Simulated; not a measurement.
# CaB6, PBEsol: a self-consistent calculation at fixed positions

Program: an electronic-structure code (development build), plane waves with its own PAW datasets. The cell is a known structure type with other elements put in, then strained and with its atoms displaced. It was generated, and needn't be a real material.

## Input

Lengths are in Å, energies in eV and positions fractional. Keys for the starting density, mixing and convergence are left out.

```yaml
crystal:
  lattice:
    - [4.141401, 0.006737, 0.006885]
    - [0.006737, 4.093413, -0.023527]
    - [0.006885, -0.023527, 4.041879]
  atoms:
    - { symbol: Ca, position: [0.992098, 0.998998, 0.99108] }
    - { symbol: B, position: [0.187837, 0.504413, 0.506789] }
    - { symbol: B, position: [0.487359, 0.201325, 0.496835] }
    - { symbol: B, position: [0.788076, 0.493312, 0.49318] }
    - { symbol: B, position: [0.482855, 0.798351, 0.482865] }
    - { symbol: B, position: [0.504332, 0.503775, 0.190035] }
    - { symbol: B, position: [0.51383, 0.483473, 0.805753] }
kpoints:
  mp_grid: { grid: [4, 5, 5], shift: [0.0, 0.0, 0.5] }
magnetization:
  spin_polarized: false
scf:
  occupations: { method: fermi_dirac }
  lower_state_search: "off"
hamiltonian:
  pseudopotentials: { kind: paw }
  xc: pbesol
basis:
  ecutwfc: 420
```

## Result

- Free energy: -2712.1511 eV per cell, -387.4502 eV per atom (its zero depends on the PAW datasets)
- Energy extrapolated to zero smearing: -2712.1419 eV per cell
- Valence electrons: 28
- k-points at the start of the run: 51
- Spin: not polarised

Electrons near each atom are the smooth valence density's integral over a sphere (radii in Å: Ca 1.40, B 1.15). The spheres may overlap, only waves up to 11 Å⁻¹ are summed, and the values aren't ionic charges.

| Atom | Electrons |
|---|---|
| Ca 1 | 8.40 |
| B 2 | 3.51 |
| B 3 | 3.66 |
| B 4 | 3.68 |
| B 5 | 3.60 |
| B 6 | 3.74 |
| B 7 | 3.68 |

Long-wave Fourier components of the smooth valence density, as its integral over the cell times exp(-iG·r), in electrons:

| h k l | d, Å | Re | Im |
|---|---|---|---|
| 1 0 0 | 4.141 | 0.05 | 0.30 |
| 0 1 0 | 4.093 | 0.05 | -0.15 |
| 0 0 1 | 4.042 | 0.30 | 0.15 |
| 1 1 0 | 2.916 | 6.63 | 0.09 |
| 1 -1 0 | 2.906 | 6.33 | -0.23 |
| 1 0 1 | 2.897 | 6.25 | 1.01 |
| 0 1 -1 | 2.893 | 6.03 | -0.22 |
| 1 0 -1 | 2.888 | 6.23 | 0.03 |
| 0 1 1 | 2.859 | 6.46 | 0.27 |
| 1 -1 1 | 2.372 | 6.57 | 0.54 |
| 1 1 -1 | 2.371 | 6.46 | 0.06 |
| 1 1 1 | 2.358 | 5.91 | 0.61 |
| 1 -1 -1 | 2.348 | 6.12 | -0.02 |
| 2 0 0 | 2.071 | 5.20 | 0.29 |

This state isn't known to be the ground state.
